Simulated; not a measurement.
# LaS2RbSe, PBEsol: a self-consistent calculation at fixed positions

Program: an electronic-structure code (development build), plane waves with its own PAW datasets. The cell is a crystal's, with a point defect. It was generated, and needn't be a real material.

## Input

Lengths are in Å, energies in eV and positions fractional. Keys for the starting density, mixing and convergence are left out.

```yaml
crystal:
  lattice:
    - [4.539638, 0.046584, -0.014207]
    - [-2.229476, 3.884061, 0.021363]
    - [-2.281648, 1.308454, 8.078302]
  atoms:
    - { symbol: La, position: [0.488757, 0.502216, 0.49268] }
    - { symbol: S, position: [0.252003, 0.784205, 0.69997] }
    - { symbol: S, position: [0.77447, 0.230318, 0.294962] }
    - { symbol: Rb, position: [0.997207, 0.990562, 0.993661] }
    - { symbol: Se, position: [0.159027, 0.882652, 0.382511] }
kpoints:
  mp_grid: { grid: [5, 5, 3], shift: [0.0, 0.0, 0.0] }
magnetization:
  spin_polarized: false
scf:
  occupations: { method: fermi_dirac }
  lower_state_search: "off"
hamiltonian:
  pseudopotentials: { kind: paw }
  xc: pbesol
basis:
  ecutwfc: 420
```

## Result

- Free energy: -16576.7037 eV per cell, -3315.3407 eV per atom (its zero depends on the PAW datasets)
- Energy extrapolated to zero smearing: -16576.6399 eV per cell
- Valence electrons: 48
- k-points at the start of the run: 38
- Spin: not polarised

Electrons near each atom are the smooth valence density's integral over a sphere (radii in Å: La 1.40, S 1.32, Rb 1.40, Se 1.40). The spheres may overlap, only waves up to 11 Å⁻¹ are summed, and the values aren't ionic charges.

| Atom | Electrons |
|---|---|
| La 1 | 8.39 |
| S 2 | 5.23 |
| S 3 | 5.26 |
| Rb 4 | 7.46 |
| Se 5 | 15.27 |

Long-wave Fourier components of the smooth valence density, as its integral over the cell times exp(-iG·r), in electrons:

| h k l | d, Å | Re | Im |
|---|---|---|---|
| 0 0 1 | 8.066 | -15.8 | -10.3 |
| 0 0 2 | 4.033 | 6.27 | 13.5 |
| 1 0 0 | 3.907 | 6.97 | -10.9 |
| 0 1 0 | 3.852 | 10.2 | 8.75 |
| 1 -1 -1 | 3.846 | 9.93 | 7.03 |
| 1 0 -1 | 3.766 | 5.92 | 12.9 |
| 0 1 1 | 3.726 | 2.47 | -11.3 |
| 1 -1 0 | 3.693 | 1.74 | -11.5 |
| 1 0 1 | 3.311 | 4.03 | 3.52 |
| 1 -1 -2 | 3.286 | 3.54 | -0.21 |
| 0 1 -1 | 3.271 | 3.20 | -0.57 |
| 1 0 -2 | 3.068 | -5.96 | -7.33 |
| 0 1 2 | 3.051 | -4.32 | 9.00 |
| 1 -1 1 | 3.019 | -3.06 | 8.55 |

This state isn't known to be the ground state.
